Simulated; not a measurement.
# ISmBi2O4, a composed functional: a self-consistent calculation at fixed positions

Program: an electronic-structure code (development build), plane waves with its own PAW datasets. The cell is a known structure type with other elements put in, at an estimated volume. It was generated, and needn't be a real material.

## Input

Lengths are in Å, energies in eV and positions fractional. Keys for the starting density, mixing and convergence are left out.

```yaml
crystal:
  lattice:
    - [4.006537, 0.0, 0.0]
    - [0.0, 4.006537, 0.0]
    - [0.0, 0.0, 9.424855]
  atoms:
    - { symbol: I, position: [0.0, 0.0, 0.5] }
    - { symbol: Sm, position: [0.0, 0.0, 0.0] }
    - { symbol: Bi, position: [0.5, 0.5, 0.7256] }
    - { symbol: Bi, position: [0.5, 0.5, 0.2744] }
    - { symbol: O, position: [0.5, 0.0, 0.841] }
    - { symbol: O, position: [0.0, 0.5, 0.841] }
    - { symbol: O, position: [0.5, 0.0, 0.159] }
    - { symbol: O, position: [0.0, 0.5, 0.159] }
kpoints:
  mp_grid: { grid: [5, 5, 2], shift: [0.5, 0.5, 0.5] }
magnetization:
  spin_polarized: false
scf:
  occupations: { method: gaussian, width: 0.0215 }
  lower_state_search: "off"
hamiltonian:
  pseudopotentials: { kind: paw }
  xc:
    exchange: { pbe: { weight: 1.0, kappa: 0.643, mu: 0.2053 } }
    correlation: { pbe: { weight: 1.0, beta: 0.0798 } }
basis:
  ecutwfc: 420
```

## Result

- Free energy: -42682.0144 eV per cell, -5335.2518 eV per atom (its zero depends on the PAW datasets)
- Energy extrapolated to zero smearing: -42682.0053 eV per cell
- Valence electrons: 87
- k-points at the start of the run: 6
- Spin: not polarised

Electrons near each atom are the smooth valence density's integral over a sphere (radii in Å: I 1.40, Sm 1.40, Bi 1.40, O 0.95). The spheres may overlap, only waves up to 11 Å⁻¹ are summed, and the values aren't ionic charges.

| Atom | Electrons |
|---|---|
| I 1 | 15.12 |
| Sm 2 | 13.59 |
| Bi 3 | 12.67 |
| Bi 4 | 12.67 |
| O 5 | 5.62 |
| O 6 | 5.62 |
| O 7 | 5.62 |
| O 8 | 5.62 |

Long-wave Fourier components of the smooth valence density, as its integral over the cell times exp(-iG·r), in electrons:

| h k l | d, Å | Re | Im |
|---|---|---|---|
| 0 0 1 | 9.425 | 7.24 | 0.00 |
| 0 0 2 | 4.712 | -4.64 | 0.00 |
| 0 1 0 | 4.006 | 3.46 | 0.00 |
| 1 0 0 | 4.006 | 3.46 | 0.00 |
| 0 1 1 | 3.687 | 1.47 | 0.00 |
| 0 1 -1 | 3.687 | 1.47 | 0.00 |
| 1 0 1 | 3.687 | 1.47 | 0.00 |
| 1 0 -1 | 3.687 | 1.47 | 0.00 |
| 0 0 3 | 3.142 | -12.5 | 0.00 |
| 0 1 2 | 3.052 | 34.2 | 0.00 |
| 0 1 -2 | 3.052 | 34.2 | 0.00 |
| 1 0 2 | 3.052 | 34.2 | 0.00 |
| 1 0 -2 | 3.052 | 34.2 | 0.00 |
| 1 1 0 | 2.833 | 15.1 | 0.00 |

A later search on this cell and these settings reached a state 5.1 meV per atom lower, so the state above isn't the ground state.
